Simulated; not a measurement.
# Lu2Co4, PBE: a self-consistent calculation at fixed positions

Program: an electronic-structure code (development build), plane waves with its own PAW datasets. The cell matches entry 1524387 of the Crystallography Open Database, at 1.039 times its volume per atom.

## Input

Lengths are in Å, energies in eV and positions fractional. Keys for the starting density, mixing and convergence are left out.

```yaml
crystal:
  lattice:
    - [0.0, 3.607527, 3.607527]
    - [3.607527, 0.0, 3.607527]
    - [3.607527, 3.607527, 0.0]
  atoms:
    - { symbol: Lu, position: [0.0, 0.0, 0.0] }
    - { symbol: Lu, position: [0.25, 0.25, 0.25] }
    - { symbol: Co, position: [0.625, 0.625, 0.625] }
    - { symbol: Co, position: [0.125, 0.625, 0.625] }
    - { symbol: Co, position: [0.625, 0.625, 0.125] }
    - { symbol: Co, position: [0.625, 0.125, 0.625] }
kpoints:
  mp_grid: { grid: [4, 4, 4], shift: [0.0, 0.0, 0.0] }
magnetization:
  spin_polarized: false
scf:
  occupations: { method: fermi_dirac, width: 0.0632 }
  lower_state_search: "off"
hamiltonian:
  pseudopotentials: { kind: paw }
  xc: pbe
basis:
  ecutwfc: 420
```

## Result

- Free energy: -49970.6687 eV per cell, -8328.4448 eV per atom (its zero depends on the PAW datasets)
- Energy extrapolated to zero smearing: -49970.6059 eV per cell
- Valence electrons: 118
- k-points at the start of the run: 8
- Spin: not polarised

Electrons near each atom are the smooth valence density's integral over a sphere (radii in Å: Lu 1.40, Co 1.39). The spheres may overlap, only waves up to 11 Å⁻¹ are summed, and the values aren't ionic charges.

| Atom | Electrons |
|---|---|
| Lu 1 | 22.98 |
| Lu 2 | 22.98 |
| Co 3 | 16.70 |
| Co 4 | 16.70 |
| Co 5 | 16.70 |
| Co 6 | 16.70 |

Long-wave Fourier components of the smooth valence density, as its integral over the cell times exp(-iG·r), in electrons:

| h k l | d, Å | Re | Im |
|---|---|---|---|
| 1 1 1 | 4.166 | -0.30 | -0.30 |
| 0 0 1 | 4.166 | -0.30 | 0.30 |
| 0 1 0 | 4.166 | -0.30 | 0.30 |
| 1 0 0 | 4.166 | -0.30 | 0.30 |
| 1 1 2 | 2.551 | 30.8 | 0.00 |
| 1 2 1 | 2.551 | 30.8 | 0.00 |
| 1 -1 0 | 2.551 | 30.8 | 0.00 |
| 2 1 1 | 2.551 | 30.8 | 0.00 |
| 0 1 -1 | 2.551 | 30.8 | 0.00 |
| 1 0 -1 | 2.551 | 30.8 | 0.00 |
| 2 2 1 | 2.175 | 28.1 | -28.1 |
| 0 1 2 | 2.175 | 28.1 | 28.1 |
| 0 2 1 | 2.175 | 28.1 | 28.1 |
| 1 0 2 | 2.175 | 28.1 | 28.1 |

This state isn't known to be the ground state.
